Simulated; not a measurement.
# O6F2Be4B2, a composed functional: a self-consistent calculation at fixed positions

Program: an electronic-structure code (development build), plane waves with its own PAW datasets. The cell is strained, with displaced atoms. It was generated, and needn't be a real material.

## Input

Lengths are in Å, energies in eV and positions fractional. Keys for the starting density, mixing and convergence are left out.

```yaml
crystal:
  lattice:
    - [3.900982, 2.210869, -0.029953]
    - [3.932919, -2.266176, -0.019939]
    - [2.657747, 0.000376, -8.486193]
  atoms:
    - { symbol: O, position: [0.065272, 0.945783, 0.248929] }
    - { symbol: O, position: [0.936615, 0.034376, 0.748864] }
    - { symbol: F, position: [0.493663, 0.003574, 0.007468] }
    - { symbol: F, position: [0.001941, 0.509263, 0.494061] }
    - { symbol: Be, position: [0.421679, 0.953383, 0.180506] }
    - { symbol: Be, position: [0.044731, 0.569693, 0.316156] }
    - { symbol: Be, position: [0.575846, 0.05992, 0.818801] }
    - { symbol: Be, position: [0.939499, 0.428115, 0.677018] }
    - { symbol: B, position: [0.74287, 0.248126, 0.248448] }
    - { symbol: B, position: [0.259155, 0.765538, 0.741831] }
    - { symbol: O, position: [0.56935, 0.754838, 0.747968] }
    - { symbol: O, position: [0.248545, 0.461103, 0.751948] }
    - { symbol: O, position: [0.443855, 0.240508, 0.252867] }
    - { symbol: O, position: [0.748428, 0.549457, 0.249059] }
kpoints:
  mp_grid: { grid: [5, 5, 2], shift: [0.0, 0.0, 0.5] }
magnetization:
  spin_polarized: false
scf:
  occupations: { method: fermi_dirac }
  lower_state_search: "off"
hamiltonian:
  pseudopotentials: { kind: paw }
  xc:
    exchange: { pbe: { weight: 1.0, kappa: 0.905, mu: 0.2699 } }
    correlation: pbe
basis:
  ecutwfc: 420
```

## Result

- Free energy: -5768.5456 eV per cell, -412.0390 eV per atom (its zero depends on the PAW datasets)
- Energy extrapolated to zero smearing: -5768.5456 eV per cell
- Valence electrons: 64
- k-points at the start of the run: 25
- Spin: not polarised

Electrons near each atom are the smooth valence density's integral over a sphere (radii in Å: O 0.95, F 0.96, Be 1.31, B 1.15). The spheres may overlap, only waves up to 11 Å⁻¹ are summed, and the values aren't ionic charges.

| Atom | Electrons |
|---|---|
| O 1 | 6.00 |
| O 2 | 6.05 |
| F 3 | 6.85 |
| F 4 | 6.84 |
| Be 5 | 5.15 |
| Be 6 | 4.52 |
| Be 7 | 4.51 |
| Be 8 | 3.96 |
| B 9 | 5.32 |
| B 10 | 5.44 |
| O 11 | 5.97 |
| O 12 | 5.94 |
| O 13 | 6.00 |
| O 14 | 5.97 |

Long-wave Fourier components of the smooth valence density, as the integral over the cell of the density times exp(-iG·r), in electrons:

| h k l | d, Å | Re | Im |
|---|---|---|---|
| 0 0 1 | 8.469 | -0.17 | -0.64 |
| 0 0 2 | 4.234 | -25.2 | -0.40 |
| 1 1 1 | 3.878 | -1.69 | 0.03 |
| 0 1 0 | 3.864 | 0.68 | 1.11 |
| 1 0 0 | 3.814 | -0.12 | 0.07 |
| 0 1 1 | 3.740 | 6.50 | -0.57 |
| 1 1 0 | 3.730 | -8.12 | 0.93 |
| 1 0 1 | 3.706 | -8.80 | 0.08 |
| 1 1 2 | 3.352 | -17.6 | -0.48 |
| 0 1 -1 | 3.327 | 18.4 | -0.47 |
| 1 0 -1 | 3.286 | -16.0 | -0.45 |
| 0 1 2 | 3.102 | -0.25 | -1.78 |
| 1 0 2 | 3.090 | 0.21 | 0.18 |
| 1 1 -1 | 3.084 | 1.50 | -0.92 |

This state isn't known to be the ground state.
